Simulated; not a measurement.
# Re2Ge2Si2, r2SCAN: a self-consistent calculation at fixed positions

Program: an electronic-structure code (development build), plane waves with its own PAW datasets. The cell is a known structure type with other elements put in, at an estimated volume. It was generated, and needn't be a real material.

## Input

Lengths are in Å, energies in eV and positions fractional. Keys for the starting density, mixing and convergence are left out.

```yaml
crystal:
  lattice:
    - [3.24562, 0.0, 0.0]
    - [0.0, 3.24562, 0.0]
    - [0.0, 0.0, 8.183652]
  atoms:
    - { symbol: Re, position: [0.75, 0.75, 0.73063] }
    - { symbol: Re, position: [0.25, 0.25, 0.26937] }
    - { symbol: Ge, position: [0.25, 0.25, 0.9146] }
    - { symbol: Ge, position: [0.75, 0.75, 0.0854] }
    - { symbol: Si, position: [0.75, 0.75, 0.4152] }
    - { symbol: Si, position: [0.25, 0.25, 0.5848] }
kpoints:
  mp_grid: { grid: [6, 6, 3], shift: [0.5, 0.5, 0.0] }
magnetization:
  spin_polarized: false
scf:
  occupations: { method: fermi_dirac }
  lower_state_search: "off"
hamiltonian:
  pseudopotentials: { kind: paw }
  xc: r2scan
basis:
  ecutwfc: 500
```

## Result

- Free energy: -31645.3106 eV per cell, -5274.2184 eV per atom (its zero depends on the PAW datasets)
- Energy extrapolated to zero smearing: -31645.2689 eV per cell
- Valence electrons: 66
- k-points at the start of the run: 12
- Spin: not polarised

Electrons near each atom are the smooth valence density's integral over a sphere (radii in Å: Re 1.40, Ge 1.40, Si 1.40). The spheres may overlap, only waves up to 11 Å⁻¹ are summed, and the values aren't ionic charges.

| Atom | Electrons |
|---|---|
| Re 1 | 13.84 |
| Re 2 | 13.84 |
| Ge 3 | 13.25 |
| Ge 4 | 13.25 |
| Si 5 | 3.81 |
| Si 6 | 3.81 |

Long-wave Fourier components of the smooth valence density, as its integral over the cell times exp(-iG·r), in electrons:

| h k l | d, Å | Re | Im |
|---|---|---|---|
| 0 0 1 | 8.184 | 13.4 | 0.00 |
| 0 0 2 | 4.092 | -8.12 | 0.00 |
| 0 1 1 | 3.017 | -5.51 | 0.00 |
| 0 1 -1 | 3.017 | 5.51 | 0.00 |
| 1 0 1 | 3.017 | -5.51 | 0.00 |
| 1 0 -1 | 3.017 | 5.51 | 0.00 |
| 0 0 3 | 2.728 | 4.77 | 0.00 |
| 0 1 2 | 2.543 | 17.7 | 0.00 |
| 0 1 -2 | 2.543 | -17.7 | 0.00 |
| 1 0 2 | 2.543 | 17.7 | 0.00 |
| 1 0 -2 | 2.543 | -17.7 | 0.00 |
| 1 1 0 | 2.295 | -28.4 | 0.00 |
| 1 -1 0 | 2.295 | 28.4 | 0.00 |
| 1 1 1 | 2.210 | -11.8 | 0.00 |

This state isn't known to be the ground state.
